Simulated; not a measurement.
# Rh2Bi2, a composed functional: a self-consistent calculation at fixed positions

Program: an electronic-structure code (development build), plane waves with its own PAW datasets. The cell is strained, with displaced atoms. It was generated, and needn't be a real material.

## Input

Lengths are in Å, energies in eV and positions fractional. Keys for the starting density, mixing and convergence are left out.

```yaml
crystal:
  lattice:
    - [4.132182, 0.051618, 0.06261]
    - [-2.021388, 3.603047, -0.083623]
    - [0.086605, -0.083564, 5.807119]
  atoms:
    - { symbol: Rh, position: [0.053866, 0.017482, 0.003027] }
    - { symbol: Rh, position: [0.017808, 0.032259, 0.529064] }
    - { symbol: Bi, position: [0.351184, 0.727005, 0.254387] }
    - { symbol: Bi, position: [0.667711, 0.336426, 0.75221] }
kpoints:
  mp_grid: { grid: [5, 5, 3], shift: [0.5, 0.5, 0.5] }
magnetization:
  spin_polarized: false
scf:
  occupations: { method: fermi_dirac }
  lower_state_search: "off"
hamiltonian:
  pseudopotentials: { kind: paw }
  xc: { exchange: r2scan, correlation: pbesol }
basis:
  ecutwfc: 500
```

## Result

- Free energy: -37698.6094 eV per cell, -9424.6524 eV per atom (its zero depends on the PAW datasets)
- Energy extrapolated to zero smearing: -37698.5658 eV per cell
- Valence electrons: 64
- k-points at the start of the run: 38
- Spin: not polarised

Electrons near each atom are the smooth valence density's integral over a sphere (radii in Å: Rh 1.40, Bi 1.40). The spheres may overlap, only waves up to 11 Å⁻¹ are summed, and the values aren't ionic charges.

| Atom | Electrons |
|---|---|
| Rh 1 | 16.36 |
| Rh 2 | 16.37 |
| Bi 3 | 12.90 |
| Bi 4 | 12.96 |

Long-wave Fourier components of the smooth valence density, as its integral over the cell times exp(-iG·r), in electrons:

| h k l | d, Å | Re | Im |
|---|---|---|---|
| 0 0 1 | 5.803 | 0.08 | 2.44 |
| 1 0 0 | 3.629 | 13.7 | -4.90 |
| 0 1 0 | 3.627 | 18.1 | -2.57 |
| 1 -1 0 | 3.550 | 12.9 | -3.24 |
| 0 1 -1 | 3.117 | -15.2 | 1.95 |
| 1 0 1 | 3.094 | -13.7 | 0.42 |
| 1 -1 1 | 3.085 | 12.6 | -0.19 |
| 1 0 -1 | 3.060 | 13.0 | -4.78 |
| 0 1 1 | 3.036 | 15.4 | -0.57 |
| 1 -1 -1 | 2.975 | -12.0 | -7.13 |
| 0 0 2 | 2.902 | 5.09 | -3.54 |
| 0 1 -2 | 2.299 | 20.1 | 0.15 |
| 1 -1 2 | 2.293 | 22.2 | -3.72 |
| 1 0 2 | 2.280 | 20.8 | -7.35 |

This state isn't known to be the ground state.
